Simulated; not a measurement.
# CrFe, PBE with spin-orbit coupling: a self-consistent calculation at fixed positions

Program: an electronic-structure code (development build), plane waves with its own PAW datasets. The cell is a known structure type with other elements put in, at an estimated volume, with no exact symmetry. It was generated, and needn't be a real material.

## Input

Lengths are in Å, energies in eV and positions fractional. Keys for the starting density, mixing and convergence are left out.

```yaml
crystal:
  lattice:
    - [2.857981, -0.007385, -0.002654]
    - [-0.007385, 2.839075, -0.029741]
    - [-0.002654, -0.029741, 2.891095]
  atoms:
    - { symbol: Cr, position: [0.488713, 0.504839, 0.484183], spin: 2.01, spin_axis: [-0.97645, 0.0436, 0.21131] }
    - { symbol: Fe, position: [0.99766, 0.988636, 0.047709], spin: 2.68, spin_axis: [0.58599, 0.7904, 0.17855] }
kpoints:
  mp_grid: { grid: [6, 6, 6], shift: [0.0, 0.0, 0.5] }
magnetization:
  noncollinear: true
  spin_orbit: true
scf:
  occupations: { method: fermi_dirac, width: 0.1244 }
hamiltonian:
  pseudopotentials: { kind: paw_fr }
  xc: pbe
basis:
  ecutwfc: 420
```

## Result

The moments were held by a constraint that the input above leaves out: spin_locking {"lock_directions": true}.

- Free energy: -7858.1854 eV per cell, -3929.0927 eV per atom (its zero depends on the PAW datasets)
- Energy extrapolated to zero smearing: -7858.1080 eV per cell
- Valence electrons: 30
- k-points at the start of the run: 216
- Spin: spinor wavefunctions
- Total spin moment of the cell: about (0.9, 1.2, 0.3) μB

Electrons near each atom are the smooth valence density's integral over a sphere (radii in Å: Cr 1.40, Fe 1.40). The spheres may overlap, only waves up to 11 Å⁻¹ are summed, and the values aren't ionic charges. The spin moments are the program's own, under a smooth weight round each atom that overlaps its neighbours', so an atom can show some of a neighbour's spin and they needn't add up to the total.

| Atom | Electrons | Spin moment (x, y, z), μB |
|---|---|---|
| Cr 1 | 13.81 | 0.01, 0.02, 0.01 |
| Fe 2 | 16.13 | 0.88, 1.19, 0.27 |

Long-wave Fourier components of the smooth valence density, as its integral over the cell times exp(-iG·r), in electrons:

| h k l | d, Å | Re | Im |
|---|---|---|---|
| 0 0 1 | 2.891 | 1.59 | -4.26 |
| 1 0 0 | 2.858 | 2.07 | -0.49 |
| 0 1 0 | 2.839 | 2.02 | 1.07 |
| 0 1 -1 | 2.047 | 14.6 | 2.23 |
| 1 0 -1 | 2.034 | 14.7 | 2.44 |
| 1 0 1 | 2.030 | 14.7 | -1.26 |
| 1 -1 0 | 2.019 | 15.0 | 0.19 |
| 1 1 0 | 2.009 | 14.9 | 0.99 |
| 0 1 1 | 2.005 | 14.7 | -1.44 |
| 1 -1 1 | 1.666 | 1.26 | -3.41 |
| 1 1 -1 | 1.662 | 1.09 | 2.85 |
| 1 -1 -1 | 1.645 | 1.37 | 1.60 |
| 1 1 1 | 1.637 | 1.46 | -2.11 |
| 0 0 2 | 1.445 | 8.67 | -2.32 |
